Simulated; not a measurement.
# Ti2As2, r2SCAN: a self-consistent calculation at fixed positions

Program: an electronic-structure code (development build), plane waves with its own PAW datasets. The cell is a known structure type with other elements put in, at an estimated volume. It was generated, and needn't be a real material.

## Input

Lengths are in Å, energies in eV and positions fractional. Keys for the starting density, mixing and convergence are left out.

```yaml
crystal:
  lattice:
    - [2.84469892, 2.84469892, 0.0]
    - [-2.84469892, 2.84469892, 0.0]
    - [0.0, 0.0, 5.68939784]
  atoms:
    - { symbol: Ti, position: [0.0, 0.0, 0.0], spin: 1.0 }
    - { symbol: Ti, position: [0.5, 0.5, 0.5], spin: 1.0 }
    - { symbol: As, position: [0.5, 0.0, 0.25] }
    - { symbol: As, position: [0.0, 0.5, 0.75] }
kpoints:
  mp_grid: { grid: [5, 5, 3], shift: [0.0, 0.0, 0.0] }
magnetization:
  spin_polarized: true
scf:
  occupations: { method: fermi_dirac }
hamiltonian:
  pseudopotentials: { kind: paw }
  xc: r2scan
basis:
  ecutwfc: 500
```

## Result

- Free energy: -14739.7234 eV per cell, -3684.9309 eV per atom (its zero depends on the PAW datasets)
- Energy extrapolated to zero smearing: -14739.6550 eV per cell
- Valence electrons: 54
- k-points at the start of the run: 12
- Spin: collinear, with every site's spin moment under 0.01 μB

Electrons near each atom are the smooth valence density's integral over a sphere (radii in Å: Ti 1.40, As 1.40). The spheres may overlap, only waves up to 11 Å⁻¹ are summed, and the values aren't ionic charges.

| Atom | Electrons |
|---|---|
| Ti 1 | 10.88 |
| Ti 2 | 10.88 |
| As 3 | 14.45 |
| As 4 | 14.45 |

Long-wave Fourier components of the smooth valence density, as its integral over the cell times exp(-iG·r), in electrons:

| h k l | d, Å | Re | Im |
|---|---|---|---|
| 0 1 1 | 3.285 | 15.4 | -21.5 |
| 0 1 -1 | 3.285 | 15.4 | 21.5 |
| 1 0 1 | 3.285 | 15.4 | 21.5 |
| 1 0 -1 | 3.285 | 15.4 | -21.5 |
| 0 0 2 | 2.845 | -5.68 | 0.00 |
| 1 1 0 | 2.845 | -5.68 | 0.00 |
| 1 -1 0 | 2.845 | -5.68 | 0.00 |
| 0 2 0 | 2.011 | 24.1 | 0.00 |
| 1 1 2 | 2.011 | 24.1 | 0.00 |
| 1 1 -2 | 2.011 | 24.1 | 0.00 |
| 1 -1 2 | 2.011 | 24.1 | 0.00 |
| 1 -1 -2 | 2.011 | 24.1 | 0.00 |
| 2 0 0 | 2.011 | 24.1 | 0.00 |
| 0 1 3 | 1.715 | 7.70 | 11.9 |

This state isn't known to be the ground state.
